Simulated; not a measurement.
# BrSmBi2O4, a composed functional: a self-consistent calculation at fixed positions

Program: an electronic-structure code (development build), plane waves with its own PAW datasets. The cell is strained, with displaced atoms. It was generated, and needn't be a real material.

## Input

Lengths are in Å, energies in eV and positions fractional. Keys for the starting density, mixing and convergence are left out.

```yaml
crystal:
  lattice:
    - [3.998195, 0.001892, 0.020453]
    - [0.001892, 3.999164, -0.026258]
    - [0.048114, -0.061768, 9.333046]
  atoms:
    - { symbol: Br, position: [0.977094, 0.033824, 0.514835] }
    - { symbol: Sm, position: [0.979924, 0.938934, 0.004995] }
    - { symbol: Bi, position: [0.543356, 0.530062, 0.717944] }
    - { symbol: Bi, position: [0.469511, 0.46706, 0.276037] }
    - { symbol: O, position: [0.493963, 0.952145, 0.839465] }
    - { symbol: O, position: [0.970449, 0.49091, 0.854134] }
    - { symbol: O, position: [0.46142, 0.021081, 0.135552] }
    - { symbol: O, position: [0.039038, 0.51251, 0.176632] }
kpoints:
  mp_grid: { grid: [5, 5, 2], shift: [0.5, 0.5, 0.5] }
magnetization:
  spin_polarized: false
scf:
  occupations: { method: fermi_dirac, width: 0.0325 }
  lower_state_search: standard
hamiltonian:
  pseudopotentials: { kind: paw }
  xc: { exchange: r2scan, correlation: pbe }
basis:
  ecutwfc: 500
```

## Result

- Free energy: -38142.4514 eV per cell, -4767.8064 eV per atom (its zero depends on the PAW datasets)
- Energy extrapolated to zero smearing: -38142.4146 eV per cell
- Valence electrons: 77
- k-points at the start of the run: 25
- Spin: not polarised

Electrons near each atom are the smooth valence density's integral over a sphere (radii in Å: Br 1.40, Sm 1.40, Bi 1.40, O 0.95). The spheres may overlap, only waves up to 11 Å⁻¹ are summed, and the values aren't ionic charges.

| Atom | Electrons |
|---|---|
| Br 1 | 6.11 |
| Sm 2 | 13.62 |
| Bi 3 | 12.72 |
| Bi 4 | 12.76 |
| O 5 | 5.73 |
| O 6 | 5.71 |
| O 7 | 5.70 |
| O 8 | 5.78 |

Long-wave Fourier components of the smooth valence density, as its integral over the cell times exp(-iG·r), in electrons:

| h k l | d, Å | Re | Im |
|---|---|---|---|
| 0 0 1 | 9.332 | 16.5 | 0.04 |
| 0 0 2 | 4.666 | -11.5 | -1.95 |
| 0 1 0 | 3.999 | -5.42 | 3.91 |
| 1 0 0 | 3.998 | -4.36 | 1.04 |
| 0 1 -1 | 3.693 | 14.3 | 4.07 |
| 1 0 1 | 3.689 | 2.22 | -1.20 |
| 1 0 -1 | 3.661 | 15.7 | 0.41 |
| 0 1 1 | 3.658 | 5.14 | 5.91 |
| 0 0 3 | 3.111 | -2.99 | 1.14 |
| 0 1 -2 | 3.056 | 27.2 | 4.02 |
| 1 0 2 | 3.051 | 23.4 | 2.18 |
| 1 0 -2 | 3.021 | 25.7 | 1.16 |
| 0 1 2 | 3.017 | 26.5 | 0.33 |
| 1 1 0 | 2.829 | 6.16 | 1.80 |

This state isn't known to be the ground state.
